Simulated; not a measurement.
# CaBrC2O6, PBE: a self-consistent calculation at fixed positions

Program: an electronic-structure code (development build), plane waves with its own PAW datasets. The cell is disordered. It was generated, and needn't be a real material.

## Input

Lengths are in Å, energies in eV and positions fractional. Keys for the starting density, mixing and convergence are left out.

```yaml
crystal:
  lattice:
    - [4.902188, 0.529276, 0.208612]
    - [0.348877, 5.188026, 0.208359]
    - [-0.49794, 0.244998, 5.38105]
  atoms:
    - { symbol: Ca, position: [0.442147, 0.642286, 0.649023] }
    - { symbol: Br, position: [0.250849, 0.309391, 0.118425] }
    - { symbol: C, position: [0.702893, 0.432914, 0.198565] }
    - { symbol: C, position: [0.905427, 0.704169, 0.961455] }
    - { symbol: O, position: [0.244335, 0.853525, 0.084851] }
    - { symbol: O, position: [0.990341, 0.391965, 0.727769] }
    - { symbol: O, position: [0.578681, 0.126565, 0.571307] }
    - { symbol: O, position: [0.98015, 0.639418, 0.343404] }
    - { symbol: O, position: [0.103511, 0.122675, 0.495209] }
    - { symbol: O, position: [0.671972, 0.944483, 0.267086] }
kpoints:
  mp_grid: { grid: [4, 4, 4], shift: [0.5, 0.0, 0.5] }
magnetization:
  spin_polarized: false
scf:
  occupations: { method: fermi_dirac }
  lower_state_search: "off"
hamiltonian:
  pseudopotentials: { kind: paw }
  xc: pbe
basis:
  ecutwfc: 420
```

## Result

- Free energy: -8476.6627 eV per cell, -847.6663 eV per atom (its zero depends on the PAW datasets)
- Energy extrapolated to zero smearing: -8476.5297 eV per cell
- Valence electrons: 61
- k-points at the start of the run: 32
- Spin: not polarised

Electrons near each atom are the smooth valence density's integral over a sphere (radii in Å: Ca 1.40, Br 1.40, C 1.06, O 0.95). The spheres may overlap, only waves up to 11 Å⁻¹ are summed, and the values aren't ionic charges.

| Atom | Electrons |
|---|---|
| Ca 1 | 8.23 |
| Br 2 | 5.79 |
| C 3 | 2.95 |
| C 4 | 3.00 |
| O 5 | 5.28 |
| O 6 | 5.28 |
| O 7 | 5.23 |
| O 8 | 5.27 |
| O 9 | 5.20 |
| O 10 | 5.19 |

Long-wave Fourier components of the smooth valence density, as its integral over the cell times exp(-iG·r), in electrons:

| h k l | d, Å | Re | Im |
|---|---|---|---|
| 0 0 1 | 5.383 | -6.72 | -4.46 |
| 0 1 0 | 5.104 | -1.93 | 2.34 |
| 1 0 0 | 4.850 | 2.45 | -3.12 |
| 1 1 0 | 3.881 | -5.55 | -1.97 |
| 0 1 1 | 3.878 | 0.72 | -1.54 |
| 1 0 -1 | 3.715 | 0.27 | -0.74 |
| 0 1 -1 | 3.551 | -5.38 | 10.5 |
| 1 0 1 | 3.501 | 4.43 | -5.67 |
| 1 -1 0 | 3.238 | -5.10 | 1.95 |
| 1 1 1 | 3.177 | 6.40 | 4.31 |
| 1 1 -1 | 3.119 | -6.11 | -4.18 |
| 1 -1 -1 | 2.900 | 6.62 | -4.22 |
| 0 0 2 | 2.692 | -1.99 | -10.1 |
| 1 -1 1 | 2.664 | -6.93 | -5.65 |

This state isn't known to be the ground state.
